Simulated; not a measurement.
# CdCl, a composed functional: a self-consistent calculation at fixed positions

Program: an electronic-structure code (development build), plane waves with its own PAW datasets. The cell is a known structure type with other elements put in, at an estimated volume. It was generated, and needn't be a real material.

## Input

Lengths are in Å, energies in eV and positions fractional. Keys for the starting density, mixing and convergence are left out.

```yaml
crystal:
  lattice:
    - [3.727443, 0.0, 0.0]
    - [0.0, 3.727443, 0.0]
    - [0.0, 0.0, 3.727443]
  atoms:
    - { symbol: Cd, position: [0.0, 0.0, 0.0] }
    - { symbol: Cl, position: [0.5, 0.5, 0.5] }
kpoints:
  mp_grid: { grid: [5, 5, 5], shift: [0.0, 0.0, 0.0] }
magnetization:
  spin_polarized: false
scf:
  occupations: { method: fermi_dirac }
  lower_state_search: "off"
hamiltonian:
  pseudopotentials: { kind: paw }
  xc:
    exchange: { pbe: { weight: 1.0, kappa: 1.277, mu: 0.253 } }
    correlation: { pbe: { weight: 1.0, beta: 0.0742 } }
basis:
  ecutwfc: 420
```

## Result

- Free energy: -9376.0278 eV per cell, -4688.0139 eV per atom (its zero depends on the PAW datasets)
- Energy extrapolated to zero smearing: -9376.0079 eV per cell
- Valence electrons: 27
- k-points at the start of the run: 10
- Spin: not polarised

Electrons near each atom are the smooth valence density's integral over a sphere (radii in Å: Cd 1.40, Cl 1.28). The spheres may overlap, only waves up to 11 Å⁻¹ are summed, and the values aren't ionic charges.

| Atom | Electrons |
|---|---|
| Cd 1 | 18.45 |
| Cl 2 | 6.13 |

Long-wave Fourier components of the smooth valence density, as its integral over the cell times exp(-iG·r), in electrons:

| h k l | d, Å | Re | Im |
|---|---|---|---|
| 0 0 1 | 3.727 | 10.6 | 0.00 |
| 0 1 0 | 3.727 | 10.6 | 0.00 |
| 1 0 0 | 3.727 | 10.6 | 0.00 |
| 0 1 1 | 2.636 | 15.1 | 0.00 |
| 0 1 -1 | 2.636 | 15.1 | 0.00 |
| 1 0 1 | 2.636 | 15.1 | 0.00 |
| 1 0 -1 | 2.636 | 15.1 | 0.00 |
| 1 1 0 | 2.636 | 15.1 | 0.00 |
| 1 -1 0 | 2.636 | 15.1 | 0.00 |
| 1 1 1 | 2.152 | 8.44 | 0.00 |
| 1 1 -1 | 2.152 | 8.44 | 0.00 |
| 1 -1 1 | 2.152 | 8.44 | 0.00 |
| 1 -1 -1 | 2.152 | 8.44 | 0.00 |
| 0 0 2 | 1.864 | 9.52 | 0.00 |

This state isn't known to be the ground state.
